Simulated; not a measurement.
# TlHg, PBE: a self-consistent calculation at fixed positions

Program: an electronic-structure code (development build), plane waves with its own PAW datasets. The cell matches entry 1523183 of the Crystallography Open Database, at 0.978 times its volume per atom.

## Input

Lengths are in Å, energies in eV and positions fractional. Keys for the starting density, mixing and convergence are left out.

```yaml
crystal:
  lattice:
    - [3.687202, 0.0, 0.0]
    - [0.0, 3.687202, 0.0]
    - [0.0, 0.0, 3.687202]
  atoms:
    - { symbol: Tl, position: [0.5, 0.5, 0.5] }
    - { symbol: Hg, position: [0.0, 0.0, 0.0] }
kpoints:
  mp_grid: { grid: [5, 5, 5], shift: [0.0, 0.0, 0.0] }
magnetization:
  spin_polarized: false
scf:
  occupations: { method: fermi_dirac }
  lower_state_search: "off"
hamiltonian:
  pseudopotentials: { kind: paw }
  xc: pbe
basis:
  ecutwfc: 420
```

## Result

- Free energy: -25257.4343 eV per cell, -12628.7171 eV per atom (its zero depends on the PAW datasets)
- Energy extrapolated to zero smearing: -25257.4120 eV per cell
- Valence electrons: 33
- k-points at the start of the run: 10
- Spin: not polarised

Electrons near each atom are the smooth valence density's integral over a sphere (radii in Å: Tl 1.40, Hg 1.40). The spheres may overlap, only waves up to 11 Å⁻¹ are summed, and the values aren't ionic charges.

| Atom | Electrons |
|---|---|
| Tl 1 | 11.26 |
| Hg 2 | 18.57 |

Long-wave Fourier components of the smooth valence density, as its integral over the cell times exp(-iG·r), in electrons:

| h k l | d, Å | Re | Im |
|---|---|---|---|
| 0 0 1 | 3.687 | 6.13 | 0.00 |
| 0 1 0 | 3.687 | 6.13 | 0.00 |
| 1 0 0 | 3.687 | 6.13 | 0.00 |
| 0 1 1 | 2.607 | 16.8 | 0.00 |
| 0 1 -1 | 2.607 | 16.8 | 0.00 |
| 1 0 1 | 2.607 | 16.8 | 0.00 |
| 1 0 -1 | 2.607 | 16.8 | 0.00 |
| 1 1 0 | 2.607 | 16.8 | 0.00 |
| 1 -1 0 | 2.607 | 16.8 | 0.00 |
| 1 1 1 | 2.129 | 4.25 | 0.00 |
| 1 1 -1 | 2.129 | 4.25 | 0.00 |
| 1 -1 1 | 2.129 | 4.25 | 0.00 |
| 1 -1 -1 | 2.129 | 4.25 | 0.00 |
| 0 0 2 | 1.844 | 9.97 | 0.00 |

This state isn't known to be the ground state.
